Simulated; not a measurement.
# ErN6SbBa2, PBE: a self-consistent calculation at fixed positions

Program: an electronic-structure code (development build), plane waves with its own PAW datasets. The cell is a known structure type with other elements put in, then strained and with its atoms displaced. It was generated, and needn't be a real material.

## Input

Lengths are in Å, energies in eV and positions fractional. Keys for the starting density, mixing and convergence are left out.

```yaml
crystal:
  lattice:
    - [0.007792, 4.199401, 4.201272]
    - [4.209578, 0.011154, 4.19791]
    - [4.221941, 4.208402, -0.001209]
  atoms:
    - { symbol: Er, position: [0.485848, 0.507157, 0.531418] }
    - { symbol: "N", position: [0.773444, 0.252462, 0.196953] }
    - { symbol: "N", position: [0.225088, 0.789399, 0.201408] }
    - { symbol: "N", position: [0.210951, 0.784208, 0.760906] }
    - { symbol: "N", position: [0.78172, 0.237003, 0.762644] }
    - { symbol: "N", position: [0.241547, 0.274961, 0.799874] }
    - { symbol: "N", position: [0.7672, 0.774429, 0.252875] }
    - { symbol: Sb, position: [0.998334, 0.002629, 0.006731] }
    - { symbol: Ba, position: [0.244374, 0.250646, 0.257867] }
    - { symbol: Ba, position: [0.725825, 0.749341, 0.740637] }
kpoints:
  mp_grid: { grid: [4, 4, 4], shift: [0.0, 0.0, 0.5] }
magnetization:
  spin_polarized: false
scf:
  occupations: { method: fermi_dirac }
  lower_state_search: "off"
hamiltonian:
  pseudopotentials: { kind: paw }
  xc: pbe
basis:
  ecutwfc: 420
```

## Result

- Free energy: -32768.2381 eV per cell, -3276.8238 eV per atom (its zero depends on the PAW datasets)
- Energy extrapolated to zero smearing: -32767.9656 eV per cell
- Valence electrons: 87
- k-points at the start of the run: 32
- Spin: not polarised

Electrons near each atom are the smooth valence density's integral over a sphere (radii in Å: Er 1.40, N 1.02, Sb 1.40, Ba 1.40). The spheres may overlap, only waves up to 11 Å⁻¹ are summed, and the values aren't ionic charges.

| Atom | Electrons |
|---|---|
| Er 1 | 20.49 |
| N 2 | 4.79 |
| N 3 | 4.91 |
| N 4 | 4.81 |
| N 5 | 4.80 |
| N 6 | 4.74 |
| N 7 | 4.78 |
| Sb 8 | 14.91 |
| Ba 9 | 7.44 |
| Ba 10 | 7.44 |

Long-wave Fourier components of the smooth valence density, as its integral over the cell times exp(-iG·r), in electrons:

| h k l | d, Å | Re | Im |
|---|---|---|---|
| 0 0 1 | 4.862 | -2.18 | 3.26 |
| 1 1 1 | 4.861 | -2.75 | 2.68 |
| 1 0 0 | 4.849 | -3.22 | -1.53 |
| 0 1 0 | 4.843 | -4.30 | 0.46 |
| 0 1 1 | 4.212 | 24.8 | -7.37 |
| 1 1 0 | 4.200 | 25.6 | -0.25 |
| 1 0 1 | 4.198 | 25.7 | -4.13 |
| 1 1 2 | 2.981 | 22.0 | -10.5 |
| 1 0 -1 | 2.976 | 23.2 | 3.85 |
| 1 2 1 | 2.973 | 23.7 | 0.36 |
| 2 1 1 | 2.970 | 23.7 | 3.37 |
| 0 1 -1 | 2.969 | 23.2 | 1.92 |
| 1 -1 0 | 2.966 | 23.5 | 2.17 |
| 0 1 2 | 2.542 | -3.50 | 3.68 |

This state isn't known to be the ground state.
